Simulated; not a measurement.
# Ag2Be4, a composed functional: a self-consistent calculation at fixed positions

Program: an electronic-structure code (development build), plane waves with its own PAW datasets. The cell is strained, with displaced atoms. It was generated, and needn't be a real material.

## Input

Lengths are in Å, energies in eV and positions fractional. Keys for the starting density, mixing and convergence are left out.

```yaml
crystal:
  lattice:
    - [-0.000244, 3.1836, 3.184512]
    - [3.186941, -0.00185, 3.186117]
    - [3.186426, 3.184691, -0.001335]
  atoms:
    - { symbol: Ag, position: [0.008865, 0.006363, 0.984726] }
    - { symbol: Ag, position: [0.246085, 0.274751, 0.2153] }
    - { symbol: Be, position: [0.624764, 0.622719, 0.619478] }
    - { symbol: Be, position: [0.123094, 0.629087, 0.623665] }
    - { symbol: Be, position: [0.63278, 0.614045, 0.126242] }
    - { symbol: Be, position: [0.610966, 0.149598, 0.614832] }
kpoints:
  mp_grid: { grid: [3, 3, 3], shift: [0, 0, 0] }
magnetization:
  spin_polarized: false
scf:
  occupations: { method: fermi_dirac, width: 0.0421 }
hamiltonian:
  pseudopotentials: { kind: paw }
  xc: { preset: r2scan0, exx: 0.288 }
basis:
  ecutwfc: 500
```

## Result

The hybrid ran on the mesh above. Its free energy and density were then corrected to a 5×5×5 mesh, by adding the change that an r2SCAN run showed between the two meshes.

- Free energy: -15579.5109 eV per cell, -2596.5852 eV per atom (its zero depends on the PAW datasets)
- Valence electrons: 46
- k-points at the start of the run: 14
- Spin: not polarised

Electrons near each atom are the smooth valence density's integral over a sphere (radii in Å: Ag 1.40, Be 1.31). The spheres may overlap, only waves up to 11 Å⁻¹ are summed, and the values aren't ionic charges.

| Atom | Electrons |
|---|---|
| Ag 1 | 18.38 |
| Ag 2 | 18.40 |
| Be 3 | 2.11 |
| Be 4 | 2.13 |
| Be 5 | 2.14 |
| Be 6 | 2.11 |

Long-wave Fourier components of the smooth valence density, as its integral over the cell times exp(-iG·r), in electrons:

| h k l | d, Å | Re | Im |
|---|---|---|---|
| 0 1 0 | 3.680 | 10.6 | -13.6 |
| 0 0 1 | 3.680 | 16.0 | -11.4 |
| 1 0 0 | 3.678 | 13.4 | -13.9 |
| 1 1 1 | 3.678 | 11.7 | 13.0 |
| 0 1 1 | 3.187 | 0.06 | -0.09 |
| 1 1 0 | 3.186 | 0.15 | 0.46 |
| 1 0 1 | 3.185 | 0.56 | -2.62 |
| 0 1 -1 | 2.253 | 18.7 | -4.83 |
| 1 2 1 | 2.253 | 19.4 | -1.01 |
| 1 -1 0 | 2.253 | 19.3 | 1.51 |
| 1 0 -1 | 2.253 | 19.1 | -3.32 |
| 1 1 2 | 2.252 | 18.9 | 3.84 |
| 2 1 1 | 2.252 | 19.4 | 0.53 |
| 0 2 1 | 1.922 | 8.56 | 7.91 |

This state isn't known to be the ground state.
